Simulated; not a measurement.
# NaLi4Sn4, PBE: a self-consistent calculation at fixed positions

Program: an electronic-structure code (development build), plane waves with its own PAW datasets. The cell is a crystal's, with a point defect. It was generated, and needn't be a real material.

## Input

Lengths are in Å, energies in eV and positions fractional. Keys for the starting density, mixing and convergence are left out.

```yaml
crystal:
  lattice:
    - [4.743098, 0.106332, -0.148464]
    - [-2.279463, 4.079979, 0.016417]
    - [-2.674137, 1.174683, 10.543938]
  atoms:
    - { symbol: Na, position: [0.44808, 0.457441, 0.514035] }
    - { symbol: Li, position: [0.463835, 0.397221, 0.747561] }
    - { symbol: Li, position: [0.9945, 0.077675, 0.852463] }
    - { symbol: Sn, position: [0.834578, 0.271805, 0.301161] }
    - { symbol: Sn, position: [0.616999, 0.23891, 0.008738] }
    - { symbol: Li, position: [0.910916, 0.080433, 0.557321] }
    - { symbol: Sn, position: [0.305773, 0.796273, 0.666563] }
    - { symbol: Sn, position: [0.252433, 0.638589, 0.964384] }
    - { symbol: Li, position: [0.244063, 0.872937, 0.395082] }
kpoints:
  mp_grid: { grid: [5, 5, 2], shift: [0.0, 0.0, 0.5] }
magnetization:
  spin_polarized: false
scf:
  occupations: { method: fermi_dirac }
  lower_state_search: "off"
hamiltonian:
  pseudopotentials: { kind: paw }
  xc: pbe
basis:
  ecutwfc: 420
```

## Result

- Free energy: -26401.0069 eV per cell, -2933.4452 eV per atom (its zero depends on the PAW datasets)
- Energy extrapolated to zero smearing: -26400.9430 eV per cell
- Valence electrons: 77
- k-points at the start of the run: 25
- Spin: not polarised

Electrons near each atom are the smooth valence density's integral over a sphere (radii in Å: Na 1.40, Li 1.40, Sn 1.40). The spheres may overlap, only waves up to 11 Å⁻¹ are summed, and the values aren't ionic charges.

| Atom | Electrons |
|---|---|
| Na 1 | 8.46 |
| Li 2 | 3.06 |
| Li 3 | 2.69 |
| Sn 4 | 12.14 |
| Sn 5 | 12.36 |
| Li 6 | 2.79 |
| Sn 7 | 12.38 |
| Sn 8 | 12.34 |
| Li 9 | 2.68 |

Long-wave Fourier components of the smooth valence density, as its integral over the cell times exp(-iG·r), in electrons:

| h k l | d, Å | Re | Im |
|---|---|---|---|
| 0 0 1 | 10.471 | 3.41 | 6.22 |
| 0 0 2 | 5.235 | 13.7 | 2.11 |
| 1 0 -1 | 4.114 | -19.3 | 9.98 |
| 1 0 0 | 4.112 | -11.1 | -8.09 |
| 0 1 0 | 4.108 | -7.84 | -6.39 |
| 1 -1 -1 | 4.019 | -12.3 | -6.56 |
| 0 1 1 | 3.968 | -17.7 | -1.86 |
| 1 -1 0 | 3.868 | -22.7 | 4.96 |
| 0 1 -1 | 3.695 | 14.4 | -4.09 |
| 1 -1 -2 | 3.646 | 6.95 | -1.20 |
| 1 0 -2 | 3.598 | -7.43 | -14.1 |
| 1 0 1 | 3.593 | 16.0 | -5.40 |
| 0 0 3 | 3.490 | 24.4 | 9.94 |
| 0 1 2 | 3.410 | -1.30 | -3.26 |

This state isn't known to be the ground state.
